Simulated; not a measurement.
# O12Re4, r2SCAN: a self-consistent calculation at fixed positions

Program: an electronic-structure code (development build), plane waves with its own PAW datasets. The cell matches entry 1523942 of the Crystallography Open Database, at 1.001 times its volume per atom.

## Input

Lengths are in Å, energies in eV and positions fractional. Keys for the starting density, mixing and convergence are left out.

```yaml
crystal:
  lattice:
    - [-3.7128909, 3.7128909, 3.7128909]
    - [3.7128909, -3.7128909, 3.7128909]
    - [3.7128909, 3.7128909, -3.7128909]
  atoms:
    - { symbol: O, position: [0.498, 0.273, 0.225] }
    - { symbol: O, position: [0.048, 0.273, 0.775] }
    - { symbol: O, position: [0.502, 0.727, 0.775] }
    - { symbol: O, position: [0.952, 0.727, 0.225] }
    - { symbol: O, position: [0.225, 0.498, 0.273] }
    - { symbol: O, position: [0.775, 0.048, 0.273] }
    - { symbol: O, position: [0.775, 0.502, 0.727] }
    - { symbol: O, position: [0.225, 0.952, 0.727] }
    - { symbol: O, position: [0.273, 0.225, 0.498] }
    - { symbol: O, position: [0.273, 0.775, 0.048] }
    - { symbol: O, position: [0.727, 0.775, 0.502] }
    - { symbol: O, position: [0.727, 0.225, 0.952] }
    - { symbol: Re, position: [0.5, 0.5, 0.5] }
    - { symbol: Re, position: [0.0, 0.0, 0.5] }
    - { symbol: Re, position: [0.5, 0.0, 0.0] }
    - { symbol: Re, position: [0.0, 0.5, 0.0] }
kpoints:
  mp_grid: { grid: [4, 4, 4], shift: [0.0, 0.0, 0.0] }
magnetization:
  spin_polarized: false
scf:
  occupations: { method: fermi_dirac, width: 0.0403 }
  lower_state_search: "off"
hamiltonian:
  pseudopotentials: { kind: paw }
  xc: r2scan
basis:
  ecutwfc: 500
```

## Result

- Free energy: -50343.1898 eV per cell, -3146.4494 eV per atom (its zero depends on the PAW datasets)
- Energy extrapolated to zero smearing: -50343.1722 eV per cell
- Valence electrons: 132
- k-points at the start of the run: 8
- Spin: not polarised

Electrons near each atom are the smooth valence density's integral over a sphere (radii in Å: O 0.95, Re 1.40). The spheres may overlap, only waves up to 11 Å⁻¹ are summed, and the values aren't ionic charges.

| Atom | Electrons |
|---|---|
| O 1 | 5.84 |
| O 2 | 5.84 |
| O 3 | 5.84 |
| O 4 | 5.84 |
| O 5 | 5.84 |
| O 6 | 5.84 |
| O 7 | 5.84 |
| O 8 | 5.84 |
| O 9 | 5.84 |
| O 10 | 5.84 |
| O 11 | 5.84 |
| O 12 | 5.84 |
| Re 13 | 14.97 |
| Re 14 | 14.97 |
| Re 15 | 14.97 |
| Re 16 | 14.97 |

Long-wave Fourier components of the smooth valence density, as the integral over the cell of the density times exp(-iG·r), in electrons:

| h k l | d, Å | Re | Im |
|---|---|---|---|
| 1 0 -1 | 5.251 | -0.23 | 0.00 |
| 1 -1 0 | 5.251 | -0.23 | 0.00 |
| 0 0 1 | 5.251 | -0.23 | 0.00 |
| 0 1 0 | 5.251 | -0.23 | 0.00 |
| 0 1 -1 | 5.251 | -0.23 | 0.00 |
| 1 0 0 | 5.251 | -0.23 | 0.00 |
| 1 -1 -1 | 3.713 | -56.2 | 0.00 |
| 1 1 -1 | 3.713 | -56.2 | 0.00 |
| 1 -1 1 | 3.713 | -56.2 | 0.00 |
| 1 0 -2 | 3.032 | -0.65 | 0.00 |
| 1 -2 0 | 3.032 | -0.65 | 0.00 |
| 2 -1 -1 | 3.032 | -0.65 | 0.00 |
| 0 1 1 | 3.032 | -0.65 | 0.00 |
| 0 1 -2 | 3.032 | -0.65 | 0.00 |

This state isn't known to be the ground state.
